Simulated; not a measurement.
# Mn4Nd2Li2, PBE +U: a self-consistent calculation at fixed positions

Program: an electronic-structure code (development build), plane waves with its own PAW datasets. The cell is a known structure type with other elements put in, at an estimated volume. It was generated, and needn't be a real material.

## Input

Lengths are in Å, energies in eV and positions fractional. Keys for the starting density, mixing and convergence are left out.

```yaml
crystal:
  lattice:
    - [3.96229701, 0.0, 0.0]
    - [1.9811485, -8.0529554, 0.0]
    - [0.0, 0.0, -4.03271765]
  atoms:
    - { symbol: Mn, position: [0.459, 0.082, 0.75], spin: 4.5 }
    - { symbol: Mn, position: [0.541, 0.918, 0.25], spin: 4.5 }
    - { symbol: Nd, position: [0.099, 0.802, 0.75], spin: 3.0 }
    - { symbol: Nd, position: [0.901, 0.198, 0.25], spin: 3.0 }
    - { symbol: Mn, position: [0.754, 0.492, 0.75], spin: 4.5 }
    - { symbol: Mn, position: [0.246, 0.508, 0.25], spin: 4.5 }
    - { symbol: Li, position: [0.316, 0.368, 0.75] }
    - { symbol: Li, position: [0.684, 0.632, 0.25] }
kpoints:
  mp_grid: { grid: [5, 3, 5], shift: [0.0, 0.0, 0.5] }
magnetization:
  spin_polarized: true
scf:
  occupations: { method: fermi_dirac, width: 0.016 }
hamiltonian:
  pseudopotentials: { kind: paw }
  xc: pbe
  hubbard:
    projectors: all-electron-ortho-atomic
    sites:
      - { species: Mn, l: d, u_eff: 6.66 }
      - { species: Nd, l: f, u_eff: 4.16 }
basis:
  ecutwfc: 420
```

## Result

- Free energy: -30649.2757 eV per cell, -3831.1595 eV per atom (its zero depends on the PAW datasets)
- Energy extrapolated to zero smearing: -30649.2731 eV per cell
- Valence electrons: 94
- k-points at the start of the run: 38 (the crystal's symmetry wasn't imposed)
- Spin: collinear
- Total spin moment of the cell: about 9.1 μB

Electrons near each atom are the smooth valence density's integral over a sphere (radii in Å: Mn 1.40, Nd 1.40, Li 1.40). The spheres may overlap, only waves up to 11 Å⁻¹ are summed, and the values aren't ionic charges. The spin moments are the program's own, from other spheres that don't overlap.

| Atom | Electrons | Spin moment, μB |
|---|---|---|
| Mn 1 | 14.41 | 3.99 |
| Mn 2 | 14.41 | 3.99 |
| Nd 3 | 11.75 | -3.44 |
| Nd 4 | 11.75 | -3.44 |
| Mn 5 | 14.26 | 4.02 |
| Mn 6 | 14.26 | 4.02 |
| Li 7 | 3.80 | -0.02 |
| Li 8 | 3.80 | -0.02 |

Long-wave Fourier components of the smooth valence density, as its integral over the cell times exp(-iG·r), in electrons:

| h k l | d, Å | Re | Im |
|---|---|---|---|
| 0 1 0 | 8.053 | 0.61 | 0.00 |
| 0 2 0 | 4.027 | 21.5 | 0.00 |
| 1 0 0 | 3.848 | -9.94 | 0.00 |
| 1 1 0 | 3.848 | -9.94 | 0.00 |
| 0 1 1 | 3.606 | 0.24 | 0.00 |
| 0 1 -1 | 3.606 | -0.24 | 0.00 |
| 1 -1 0 | 3.188 | -17.3 | 0.00 |
| 1 2 0 | 3.188 | -17.3 | 0.00 |
| 0 2 1 | 2.849 | 4.02 | 0.00 |
| 0 2 -1 | 2.849 | -4.02 | 0.00 |
| 1 0 1 | 2.784 | -4.38 | 0.01 |
| 1 0 -1 | 2.784 | 4.38 | 0.01 |
| 1 1 1 | 2.784 | 4.38 | -0.01 |
| 1 1 -1 | 2.784 | -4.38 | -0.01 |

This state isn't known to be the ground state. An open f shell has many self-consistent states, and a run often ends in a higher one.
